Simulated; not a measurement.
# Al2O2Cl2Pb3Mg6, PBE: a self-consistent calculation at fixed positions

Program: an electronic-structure code (development build), plane waves with its own PAW datasets. The cell is a stack of two films. It was generated, and needn't be a real material.

## Input

Lengths are in Å, energies in eV and positions fractional. Keys for the starting density, mixing and convergence are left out.

```yaml
crystal:
  lattice:
    - [7.357511, -0.015355, 0.002254]
    - [0.008938, -4.289532, -0.015253]
    - [0.00368, 0.04279, 11.74689]
  atoms:
    - { symbol: Al, position: [0.730545, 0.414889, 0.072488] }
    - { symbol: Al, position: [0.597362, 0.912307, 0.204406] }
    - { symbol: O, position: [0.604265, 0.902536, 0.074116] }
    - { symbol: O, position: [0.717709, 0.409429, 0.207588] }
    - { symbol: Cl, position: [0.95589, 0.915167, 0.070158] }
    - { symbol: Cl, position: [0.363733, 0.408027, 0.2106] }
    - { symbol: Pb, position: [0.706044, 0.443563, 0.404903] }
    - { symbol: Pb, position: [0.204175, 0.944926, 0.625453] }
    - { symbol: Pb, position: [0.711568, 0.439831, 0.847633] }
    - { symbol: Mg, position: [0.957739, 0.938927, 0.406563] }
    - { symbol: Mg, position: [0.455498, 0.455575, 0.625573] }
    - { symbol: Mg, position: [0.959728, 0.955266, 0.84718] }
    - { symbol: Mg, position: [0.459736, 0.955158, 0.408675] }
    - { symbol: Mg, position: [0.955294, 0.457882, 0.631431] }
    - { symbol: Mg, position: [0.453128, 0.956421, 0.8459] }
kpoints:
  mp_grid: { grid: [3, 4, 2], shift: [0.0, 0.0, 0.5] }
magnetization:
  spin_polarized: false
scf:
  occupations: { method: fermi_dirac }
  lower_state_search: "off"
hamiltonian:
  pseudopotentials: { kind: paw }
  xc: pbe
basis:
  ecutwfc: 420
```

## Result

- Free energy: -51630.8898 eV per cell, -3442.0593 eV per atom (its zero depends on the PAW datasets)
- Energy extrapolated to zero smearing: -51630.8167 eV per cell
- Valence electrons: 134
- k-points at the start of the run: 12
- Spin: not polarised

Electrons near each atom are the smooth valence density's integral over a sphere (radii in Å: Al 1.40, O 0.95, Cl 1.28, Pb 1.40, Mg 1.40). The spheres may overlap, only waves up to 11 Å⁻¹ are summed, and the values aren't ionic charges.

| Atom | Electrons |
|---|---|
| Al 1 | 3.16 |
| Al 2 | 3.51 |
| O 3 | 5.81 |
| O 4 | 5.82 |
| Cl 5 | 6.22 |
| Cl 6 | 6.18 |
| Pb 7 | 12.18 |
| Pb 8 | 12.24 |
| Pb 9 | 12.29 |
| Mg 10 | 8.81 |
| Mg 11 | 8.86 |
| Mg 12 | 8.85 |
| Mg 13 | 8.94 |
| Mg 14 | 8.86 |
| Mg 15 | 8.76 |

Long-wave Fourier components of the smooth valence density, as its integral over the cell times exp(-iG·r), in electrons:

| h k l | d, Å | Re | Im |
|---|---|---|---|
| 0 0 1 | 11.747 | -13.5 | 10.6 |
| 1 0 0 | 7.357 | -8.72 | 21.5 |
| 1 0 1 | 6.237 | 8.80 | 20.3 |
| 1 0 -1 | 6.234 | -12.1 | 3.78 |
| 0 0 2 | 5.873 | -3.01 | 7.68 |
| 1 0 2 | 4.592 | -18.4 | -3.02 |
| 1 0 -2 | 4.589 | 27.6 | 7.73 |
| 0 1 0 | 4.289 | 5.84 | 1.59 |
| 0 1 -1 | 4.039 | 8.96 | 1.17 |
| 0 1 1 | 4.020 | 5.89 | 4.15 |
| 0 0 3 | 3.916 | -6.60 | -4.54 |
| 1 1 0 | 3.712 | 17.2 | -17.7 |
| 1 -1 0 | 3.699 | 2.05 | -27.7 |
| 2 0 0 | 3.679 | 15.3 | 8.55 |

This state isn't known to be the ground state.
